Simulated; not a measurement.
# CsHgN3O6, PBE: a self-consistent calculation at fixed positions

Program: an electronic-structure code (development build), plane waves with its own PAW datasets. The cell is a slab in vacuum. It was generated, and needn't be a real material.

## Input

Lengths are in Å, energies in eV and positions fractional. Keys for the starting density, mixing and convergence are left out.

```yaml
crystal:
  lattice:
    - [5.556363, 0.0, 0.0]
    - [0.230998, -5.392758, 0.0]
    - [0.0, 0.0, 14.097177]
  atoms:
    - { symbol: Cs, position: [0.020109, 0.023488, 0.151823] }
    - { symbol: Hg, position: [0.493935, 0.54714, 0.365928] }
    - { symbol: "N", position: [0.489423, 0.002656, 0.363299] }
    - { symbol: "N", position: [0.988871, 0.536473, 0.365894] }
    - { symbol: "N", position: [0.486965, 0.501919, 0.155369] }
    - { symbol: O, position: [0.228833, 0.021885, 0.360062] }
    - { symbol: O, position: [0.754701, 0.032027, 0.359792] }
    - { symbol: O, position: [0.994085, 0.502629, 0.252661] }
    - { symbol: O, position: [0.987626, 0.51533, 0.042759] }
    - { symbol: O, position: [0.487065, 0.263434, 0.147371] }
    - { symbol: O, position: [0.501376, 0.785507, 0.149501] }
kpoints:
  mp_grid: { grid: [3, 4, 1], shift: [0.0, 0.5, 0.0] }
magnetization:
  spin_polarized: false
scf:
  occupations: { method: fermi_dirac }
  lower_state_search: "off"
hamiltonian:
  pseudopotentials: { kind: paw }
  xc: pbe
basis:
  ecutwfc: 420
```

## Result

- Free energy: -24014.3659 eV per cell, -2183.1242 eV per atom (its zero depends on the PAW datasets)
- Energy extrapolated to zero smearing: -24014.0398 eV per cell
- Valence electrons: 80
- k-points at the start of the run: 6
- Spin: not polarised

Electrons near each atom are the smooth valence density's integral over a sphere (radii in Å: Cs 1.40, Hg 1.40, N 1.02, O 0.95). The spheres may overlap, only waves up to 11 Å⁻¹ are summed, and the values aren't ionic charges.

| Atom | Electrons |
|---|---|
| Cs 1 | 6.70 |
| Hg 2 | 18.38 |
| N 3 | 4.81 |
| N 4 | 4.28 |
| N 5 | 5.05 |
| O 6 | 5.45 |
| O 7 | 5.40 |
| O 8 | 5.36 |
| O 9 | 5.20 |
| O 10 | 5.69 |
| O 11 | 5.36 |

Long-wave Fourier components of the smooth valence density, as the integral over the cell of the density times exp(-iG·r), in electrons:

| h k l | d, Å | Re | Im |
|---|---|---|---|
| 0 0 1 | 14.097 | -6.59 | -58.8 |
| 0 0 2 | 7.049 | -13.4 | 13.8 |
| 1 0 0 | 5.551 | -13.8 | -1.45 |
| 0 1 0 | 5.393 | -14.0 | 3.83 |
| 1 0 1 | 5.165 | 9.10 | 12.0 |
| 1 0 -1 | 5.165 | 11.7 | -12.1 |
| 0 1 1 | 5.037 | 2.69 | 5.93 |
| 0 1 -1 | 5.037 | -2.34 | -11.3 |
| 0 0 3 | 4.699 | 14.1 | -23.3 |
| 1 0 2 | 4.361 | 3.28 | -8.04 |
| 1 0 -2 | 4.361 | 4.37 | 9.36 |
| 0 1 2 | 4.283 | -4.23 | -4.19 |
| 0 1 -2 | 4.283 | 4.06 | 4.54 |
| 1 1 0 | 3.954 | 5.02 | -4.52 |

This state isn't known to be the ground state.
